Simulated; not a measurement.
# Ag, r2SCAN: a self-consistent calculation at fixed positions

Program: an electronic-structure code (development build), plane waves with its own PAW datasets. The system is an isolated atom, molecule or cluster in a periodic box.

## Input

Lengths are in Å, energies in eV and positions fractional. Keys for the starting density, mixing and convergence are left out.

```yaml
crystal:
  lattice:
    - [11.033529, 0.0, 0.0]
    - [0.0, 11.87062, 0.0]
    - [0.0, 0.0, 11.452455]
  atoms:
    - { symbol: Ag, position: [0.278287, 0.088785, 0.2574] }
kpoints:
  mp_grid: { grid: [1, 1, 1], shift: [0.0, 0.0, 0.0] }
magnetization:
  spin_polarized: false
scf:
  occupations: { method: fermi_dirac, width: 0.0501 }
  lower_state_search: "off"
hamiltonian:
  pseudopotentials: { kind: paw }
  xc: r2scan
basis:
  ecutwfc: 500
```

## Result

- Free energy: -7600.7788 eV per cell, -7600.7788 eV per atom (its zero depends on the PAW datasets)
- Energy extrapolated to zero smearing: -7600.7440 eV per cell
- Valence electrons: 19
- k-points at the start of the run: 1
- Spin: not polarised

Electrons near each atom are the smooth valence density's integral over a sphere (radii in Å: Ag 1.40). The spheres may overlap, only waves up to 11 Å⁻¹ are summed, and the values aren't ionic charges.

| Atom | Electrons |
|---|---|
| Ag 1 | 17.81 |

Long-wave Fourier components of the smooth valence density, as its integral over the cell times exp(-iG·r), in electrons:

| h k l | d, Å | Re | Im |
|---|---|---|---|
| 0 1 0 | 11.871 | 15.6 | -9.76 |
| 0 0 1 | 11.453 | -0.85 | -18.4 |
| 1 0 0 | 11.034 | -3.24 | -18.0 |
| 0 1 1 | 8.242 | -10.1 | -14.7 |
| 0 1 -1 | 8.242 | 8.74 | 15.6 |
| 1 1 0 | 8.082 | -12.0 | -13.2 |
| 1 -1 0 | 8.082 | 6.61 | -16.5 |
| 1 0 1 | 7.946 | -17.3 | 3.95 |
| 1 0 -1 | 7.946 | 17.6 | -2.33 |
| 1 1 1 | 6.603 | -12.3 | 12.2 |
| 1 1 -1 | 6.603 | 13.3 | -11.0 |
| 1 -1 1 | 6.603 | -16.3 | -5.66 |
| 1 -1 -1 | 6.603 | 15.7 | 7.15 |
| 0 2 0 | 5.935 | 7.43 | -15.2 |

This state isn't known to be the ground state.
